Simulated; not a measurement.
# Sr2Ti2, LDA +U with spin-orbit coupling: a self-consistent calculation at fixed positions

Program: an electronic-structure code (development build), plane waves with its own PAW datasets. The cell is a known structure type with other elements put in, at an estimated volume. It was generated, and needn't be a real material.

## Input

Lengths are in Å, energies in eV and positions fractional. Keys for the starting density, mixing and convergence are left out.

```yaml
crystal:
  lattice:
    - [3.914539, 0.0, 0.0]
    - [0.0, 3.914539, 0.0]
    - [0.0, 0.0, 7.829078]
  atoms:
    - { symbol: Sr, position: [0.5, 0.5, 0.25] }
    - { symbol: Sr, position: [0.5, 0.5, 0.75] }
    - { symbol: Ti, position: [0.0, 0.0, 0.0], spin: 1, spin_axis: [1.0, 0.0, 0.0] }
    - { symbol: Ti, position: [0.0, 0.0, 0.5], spin: 1, spin_axis: [1.0, 0.0, 0.0] }
kpoints:
  mp_grid: { grid: [5, 5, 3], shift: [0.0, 0.0, 0.5] }
magnetization:
  noncollinear: true
  spin_orbit: true
scf:
  occupations: { method: fermi_dirac }
hamiltonian:
  pseudopotentials: { kind: paw_fr }
  xc: lda
  hubbard:
    projectors: all-electron-ortho-atomic
    sites: [{ species: Ti, l: d, u_eff: 3.2 }]
basis:
  ecutwfc: 420
```

## Result

- Free energy: -11783.0384 eV per cell, -2945.7596 eV per atom (its zero depends on the PAW datasets)
- Energy extrapolated to zero smearing: -11782.9946 eV per cell
- Valence electrons: 44
- k-points at the start of the run: 75 (the crystal's symmetry wasn't imposed)
- Spin: spinor wavefunctions
- Total spin moment of the cell: about (3.2, 0.0, 0.0) μB

Electrons near each atom are the smooth valence density's integral over a sphere (radii in Å: Sr 1.40, Ti 1.40). The spheres may overlap, only waves up to 11 Å⁻¹ are summed, and the values aren't ionic charges. The spin moments are the program's own, under a smooth weight round each atom that overlaps its neighbours', so an atom can show some of a neighbour's spin and they needn't add up to the total.

| Atom | Electrons | Spin moment (x, y, z), μB |
|---|---|---|
| Sr 1 | 8.13 | 0.08, 0.00, 0.00 |
| Sr 2 | 8.13 | 0.08, 0.00, 0.00 |
| Ti 3 | 10.66 | 0.82, -1.62, 0.17 |
| Ti 4 | 10.66 | 0.82, 1.62, -0.17 |

Eigenvalues of the Hubbard occupation matrices (spin and orbital together):

- Ti 3 3d: 0.01 0.01 0.02 0.02 0.03 0.04 0.33 0.66 0.92 0.93
- Ti 4 3d: 0.01 0.01 0.02 0.02 0.03 0.04 0.33 0.66 0.92 0.93

Long-wave Fourier components of the smooth valence density, as its integral over the cell times exp(-iG·r), in electrons:

| h k l | d, Å | Re | Im |
|---|---|---|---|
| 0 0 2 | 3.914 | 5.42 | 0.00 |
| 0 1 0 | 3.914 | 5.49 | 0.00 |
| 1 0 0 | 3.914 | 5.31 | 0.00 |
| 0 1 2 | 2.768 | 22.0 | 0.00 |
| 0 1 -2 | 2.768 | 22.0 | 0.00 |
| 1 0 2 | 2.768 | 22.0 | 0.00 |
| 1 0 -2 | 2.768 | 22.0 | 0.00 |
| 1 1 0 | 2.768 | 22.0 | 0.00 |
| 1 -1 0 | 2.768 | 22.0 | 0.00 |
| 1 1 2 | 2.260 | 5.18 | 0.00 |
| 1 1 -2 | 2.260 | 5.18 | 0.00 |
| 1 -1 2 | 2.260 | 5.18 | 0.00 |
| 1 -1 -2 | 2.260 | 5.18 | 0.00 |
| 0 0 4 | 1.957 | 14.2 | 0.00 |

This state isn't known to be the ground state.
